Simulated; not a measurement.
# As4Ge2Cd2, r2SCAN: a self-consistent calculation at fixed positions

Program: an electronic-structure code (development build), plane waves with its own PAW datasets. The cell is a known structure type with other elements put in, then strained and with its atoms displaced. It was generated, and needn't be a real material.

## Input

Lengths are in Å, energies in eV and positions fractional. Keys for the starting density, mixing and convergence are left out.

```yaml
crystal:
  lattice:
    - [-0.024447, 5.719808, -0.022202]
    - [5.756587, -0.024447, -0.008372]
    - [2.874302, 2.869511, -5.674273]
  atoms:
    - { symbol: As, position: [0.373414, 0.413017, 0.765216] }
    - { symbol: As, position: [0.617668, 0.097401, 0.262279] }
    - { symbol: As, position: [0.825266, 0.867474, 0.734025] }
    - { symbol: As, position: [0.123536, 0.574057, 0.300039] }
    - { symbol: Ge, position: [0.513382, 0.460115, 0.987924] }
    - { symbol: Ge, position: [0.280538, 0.812504, 0.459646] }
    - { symbol: Cd, position: [0.985671, 0.978649, 0.013472] }
    - { symbol: Cd, position: [0.758763, 0.252288, 0.51903] }
kpoints:
  mp_grid: { grid: [4, 4, 3], shift: [0.5, 0.0, 0.5] }
magnetization:
  spin_polarized: false
scf:
  occupations: { method: gaussian, width: 0.0151 }
  lower_state_search: "off"
hamiltonian:
  pseudopotentials: { kind: paw }
  xc: r2scan
basis:
  ecutwfc: 500
```

## Result

- Free energy: -44597.8801 eV per cell, -5574.7350 eV per atom (its zero depends on the PAW datasets)
- Energy extrapolated to zero smearing: -44597.8801 eV per cell
- Valence electrons: 128
- k-points at the start of the run: 24
- Spin: not polarised

Electrons near each atom are the smooth valence density's integral over a sphere (radii in Å: As 1.40, Ge 1.40, Cd 1.40). The spheres may overlap, only waves up to 11 Å⁻¹ are summed, and the values aren't ionic charges.

| Atom | Electrons |
|---|---|
| As 1 | 14.38 |
| As 2 | 14.60 |
| As 3 | 14.34 |
| As 4 | 14.29 |
| Ge 5 | 13.26 |
| Ge 6 | 13.26 |
| Cd 7 | 18.83 |
| Cd 8 | 19.22 |

Long-wave Fourier components of the smooth valence density, as its integral over the cell times exp(-iG·r), in electrons:

| h k l | d, Å | Re | Im |
|---|---|---|---|
| 0 0 1 | 5.659 | -4.70 | -0.92 |
| 0 1 1 | 5.137 | 2.59 | -2.52 |
| 0 1 0 | 5.125 | 6.40 | -5.50 |
| 1 0 1 | 5.121 | -4.27 | -7.03 |
| 1 0 0 | 5.089 | 0.35 | 9.77 |
| 1 -1 0 | 4.075 | -0.44 | 5.27 |
| 1 1 1 | 4.040 | 2.17 | 11.8 |
| 1 -1 1 | 3.312 | 50.2 | 37.6 |
| 1 -1 -1 | 3.301 | 52.8 | -44.9 |
| 1 1 2 | 3.300 | 46.3 | -41.0 |
| 1 1 0 | 3.276 | 39.3 | 39.3 |
| 1 0 2 | 3.160 | 21.7 | 0.18 |
| 0 1 2 | 3.160 | 1.93 | -15.4 |
| 0 1 -1 | 3.151 | 0.85 | 6.55 |

This state isn't known to be the ground state.
